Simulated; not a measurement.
# Rh6CaAs4, r2SCAN: a self-consistent calculation at fixed positions

Program: an electronic-structure code (development build), plane waves with its own PAW datasets. The cell is strained, with displaced atoms. It was generated, and needn't be a real material.

## Input

Lengths are in Å, energies in eV and positions fractional. Keys for the starting density, mixing and convergence are left out.

```yaml
crystal:
  lattice:
    - [7.142146, -0.009706, -0.051118]
    - [-3.579479, 6.16721, 0.081855]
    - [-0.026656, 0.033897, 3.77125]
  atoms:
    - { symbol: Rh, position: [0.532016, 0.463142, 0.974869] }
    - { symbol: Rh, position: [0.934308, 0.466607, 0.985679] }
    - { symbol: Rh, position: [0.541067, 0.072986, 0.000953] }
    - { symbol: Ca, position: [0.004822, 0.999692, 0.009686] }
    - { symbol: As, position: [0.816691, 0.197214, 0.502355] }
    - { symbol: As, position: [0.371815, 0.175919, 0.489405] }
    - { symbol: As, position: [0.804096, 0.620306, 0.507417] }
    - { symbol: As, position: [0.336818, 0.657762, 0.010361] }
    - { symbol: Rh, position: [0.196303, 0.791698, 0.51726] }
    - { symbol: Rh, position: [0.605306, 0.805065, 0.495115] }
    - { symbol: Rh, position: [0.204629, 0.399877, 0.502576] }
kpoints:
  mp_grid: { grid: [3, 3, 5], shift: [0.0, 0.0, 0.0] }
magnetization:
  spin_polarized: false
scf:
  occupations: { method: tetrahedron }
  lower_state_search: "off"
hamiltonian:
  pseudopotentials: { kind: paw }
  xc: r2scan
basis:
  ecutwfc: 500
```

## Result

- Free energy: -59779.1200 eV per cell, -5434.4655 eV per atom (its zero depends on the PAW datasets)
- Valence electrons: 172
- k-points at the start of the run: 23
- Spin: not polarised

Electrons near each atom are the smooth valence density's integral over a sphere (radii in Å: Rh 1.40, Ca 1.40, As 1.40). The spheres may overlap, only waves up to 11 Å⁻¹ are summed, and the values aren't ionic charges.

| Atom | Electrons |
|---|---|
| Rh 1 | 16.54 |
| Rh 2 | 16.53 |
| Rh 3 | 16.49 |
| Ca 4 | 8.56 |
| As 5 | 14.56 |
| As 6 | 14.54 |
| As 7 | 14.56 |
| As 8 | 14.78 |
| Rh 9 | 16.58 |
| Rh 10 | 16.59 |
| Rh 11 | 16.63 |

Long-wave Fourier components of the smooth valence density, as its integral over the cell times exp(-iG·r), in electrons:

| h k l | d, Å | Re | Im |
|---|---|---|---|
| 1 -1 0 | 6.186 | -15.9 | 3.73 |
| 1 0 0 | 6.172 | -16.1 | -3.02 |
| 0 1 0 | 6.162 | -17.4 | 2.38 |
| 0 0 1 | 3.771 | -16.4 | 3.02 |
| 2 -1 0 | 3.571 | -7.25 | -1.25 |
| 1 -2 0 | 3.565 | -5.84 | -2.59 |
| 1 1 0 | 3.557 | -6.67 | 0.55 |
| 1 -1 -1 | 3.251 | -11.0 | -2.27 |
| 0 1 1 | 3.242 | -10.2 | -7.46 |
| 1 0 -1 | 3.222 | -8.81 | 2.56 |
| 1 0 1 | 3.213 | -10.6 | 3.91 |
| 0 1 -1 | 3.191 | -9.32 | -0.62 |
| 1 -1 1 | 3.189 | -6.66 | -3.36 |
| 2 -2 0 | 3.093 | -0.88 | -8.40 |

This state isn't known to be the ground state.
